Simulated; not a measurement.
# O10Sr2CsTa3, r2SCAN: a self-consistent calculation at fixed positions

Program: an electronic-structure code (development build), plane waves with its own PAW datasets. The cell is strained, with displaced atoms. It was generated, and needn't be a real material.

## Input

Lengths are in Å, energies in eV and positions fractional. Keys for the starting density, mixing and convergence are left out.

```yaml
crystal:
  lattice:
    - [3.82393475, 0.01699104, 0.02182368]
    - [0.01699104, 3.8060688, -0.00984998]
    - [0.08695833, -0.03924808, 15.2702976]
  atoms:
    - { symbol: O, position: [0.02358582, 0.48555173, 0.25816767] }
    - { symbol: O, position: [0.52173488, 0.01964285, 0.25986406] }
    - { symbol: O, position: [0.99650967, 0.49087926, 0.74422362] }
    - { symbol: O, position: [0.47811994, 0.01520716, 0.74875473] }
    - { symbol: Sr, position: [0.5146689, 0.47503654, 0.15153923] }
    - { symbol: Sr, position: [0.4994567, 0.49348341, 0.85419965] }
    - { symbol: O, position: [0.97539492, 0.98655479, 0.39836921] }
    - { symbol: O, position: [0.00100643, 0.0269296, 0.60392068] }
    - { symbol: Cs, position: [0.50868901, 0.51973805, 0.49653865] }
    - { symbol: Ta, position: [0.0103389, 0.99021059, 0.28583357] }
    - { symbol: Ta, position: [0.99634979, 5.78e-05, 0.71461892] }
    - { symbol: O, position: [0.98297355, 0.99937805, 0.1302722] }
    - { symbol: O, position: [0.96860113, 0.99908708, 0.87177191] }
    - { symbol: O, position: [0.9791516, 0.50210616, 0.00358935] }
    - { symbol: O, position: [0.49688534, 0.97361247, 0.00329576] }
    - { symbol: Ta, position: [0.98649675, 0.02144472, 0.99303526] }
kpoints:
  mp_grid: { grid: [5, 5, 2], shift: [0.5, 0.0, 0.5] }
magnetization:
  spin_polarized: false
scf:
  occupations: { method: fermi_dirac }
  lower_state_search: "off"
hamiltonian:
  pseudopotentials: { kind: paw }
  xc: r2scan
basis:
  ecutwfc: 500
```

## Result

- Free energy: -48338.3534 eV per cell, -3021.1471 eV per atom (its zero depends on the PAW datasets)
- Energy extrapolated to zero smearing: -48338.3534 eV per cell
- Valence electrons: 128
- k-points at the start of the run: 25
- Spin: not polarised

Electrons near each atom are the smooth valence density's integral over a sphere (radii in Å: O 0.95, Sr 1.40, Cs 1.40, Ta 1.40). The spheres may overlap, only waves up to 11 Å⁻¹ are summed, and the values aren't ionic charges.

| Atom | Electrons |
|---|---|
| O 1 | 5.91 |
| O 2 | 5.90 |
| O 3 | 5.90 |
| O 4 | 5.89 |
| Sr 5 | 8.14 |
| Sr 6 | 8.13 |
| O 7 | 5.85 |
| O 8 | 5.87 |
| Cs 9 | 6.71 |
| Ta 10 | 12.48 |
| Ta 11 | 12.52 |
| O 12 | 5.75 |
| O 13 | 5.86 |
| O 14 | 5.93 |
| O 15 | 5.90 |
| Ta 16 | 12.50 |

Long-wave Fourier components of the smooth valence density, as the integral over the cell of the density times exp(-iG·r), in electrons:

| h k l | d, Å | Re | Im |
|---|---|---|---|
| 0 0 1 | 15.269 | 19.5 | -0.13 |
| 0 0 2 | 7.635 | -15.7 | 1.74 |
| 0 0 3 | 5.090 | 11.2 | 0.72 |
| 1 0 0 | 3.824 | 28.4 | 3.38 |
| 0 0 4 | 3.817 | 24.0 | 0.69 |
| 0 1 0 | 3.806 | 28.4 | -2.60 |
| 1 0 1 | 3.719 | 0.92 | 2.42 |
| 1 0 -1 | 3.699 | -0.05 | 1.28 |
| 0 1 -1 | 3.697 | 0.20 | -1.50 |
| 0 1 1 | 3.688 | 1.13 | -0.51 |
| 1 0 2 | 3.435 | -4.96 | 2.08 |
| 0 1 -2 | 3.413 | -2.62 | 1.22 |
| 1 0 -2 | 3.403 | -3.91 | 2.45 |
| 0 1 2 | 3.399 | -6.19 | 2.73 |

This state isn't known to be the ground state.
